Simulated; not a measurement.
# Ba2B2O6Mg, a composed functional: a self-consistent calculation at fixed positions

Program: an electronic-structure code (development build), plane waves with its own PAW datasets. The cell is strained, with displaced atoms. It was generated, and needn't be a real material.

## Input

Lengths are in Å, energies in eV and positions fractional. Keys for the starting density, mixing and convergence are left out.

```yaml
crystal:
  lattice:
    - [2.815389, 4.625941, 0.210457]
    - [-2.739812, 4.582306, 0.167404]
    - [0.019179, -2.844575, 5.596216]
  atoms:
    - { symbol: Ba, position: [0.214333, 0.205463, 0.670216] }
    - { symbol: Ba, position: [0.76956, 0.772722, 0.317126] }
    - { symbol: B, position: [0.407579, 0.410139, 0.224934] }
    - { symbol: B, position: [0.579049, 0.589388, 0.776049] }
    - { symbol: O, position: [0.270264, 0.709007, 0.226368] }
    - { symbol: O, position: [0.278121, 0.2663, 0.2286] }
    - { symbol: O, position: [0.7057, 0.261607, 0.235352] }
    - { symbol: O, position: [0.750401, 0.289461, 0.757432] }
    - { symbol: O, position: [0.304308, 0.737969, 0.77843] }
    - { symbol: O, position: [0.745567, 0.729418, 0.765476] }
    - { symbol: Mg, position: [0.030066, 0.993741, 0.009118] }
kpoints:
  mp_grid: { grid: [4, 4, 3], shift: [0.0, 0.0, 0.0] }
magnetization:
  spin_polarized: false
scf:
  occupations: { method: tetrahedron }
  lower_state_search: "off"
hamiltonian:
  pseudopotentials: { kind: paw }
  xc:
    exchange: { pbe: { weight: 1.0, kappa: 1.183, mu: 0.1975 } }
    correlation: pbesol
basis:
  ecutwfc: 420
```

## Result

- Free energy: -17546.4911 eV per cell, -1595.1356 eV per atom (its zero depends on the PAW datasets)
- Valence electrons: 72
- k-points at the start of the run: 26
- Spin: not polarised

Electrons near each atom are the smooth valence density's integral over a sphere (radii in Å: Ba 1.40, B 1.15, O 0.95, Mg 1.40). The spheres may overlap, only waves up to 11 Å⁻¹ are summed, and the values aren't ionic charges.

| Atom | Electrons |
|---|---|
| Ba 1 | 7.41 |
| Ba 2 | 7.40 |
| B 3 | 5.61 |
| B 4 | 5.22 |
| O 5 | 5.86 |
| O 6 | 5.97 |
| O 7 | 5.83 |
| O 8 | 5.83 |
| O 9 | 5.93 |
| O 10 | 5.79 |
| Mg 11 | 9.17 |

Long-wave Fourier components of the smooth valence density, as the integral over the cell of the density times exp(-iG·r), in electrons:

| h k l | d, Å | Re | Im |
|---|---|---|---|
| 0 0 1 | 5.708 | 7.05 | -0.72 |
| 1 0 0 | 4.675 | 1.76 | -1.23 |
| 0 1 0 | 4.585 | 2.72 | 0.45 |
| 1 1 -1 | 4.350 | 0.45 | -0.33 |
| 1 1 0 | 4.189 | 9.76 | -2.62 |
| 0 1 -1 | 4.085 | 9.05 | 1.37 |
| 1 0 -1 | 4.084 | 9.13 | -3.38 |
| 1 0 1 | 3.280 | 1.27 | -1.27 |
| 0 1 1 | 3.218 | 1.55 | 1.16 |
| 1 1 -2 | 3.014 | 1.48 | 0.01 |
| 1 1 1 | 2.857 | 20.2 | -0.88 |
| 0 0 2 | 2.854 | -24.8 | -1.56 |
| 1 -1 0 | 2.777 | 6.74 | -1.49 |
| 0 1 -2 | 2.735 | 18.8 | 1.16 |

This state isn't known to be the ground state.
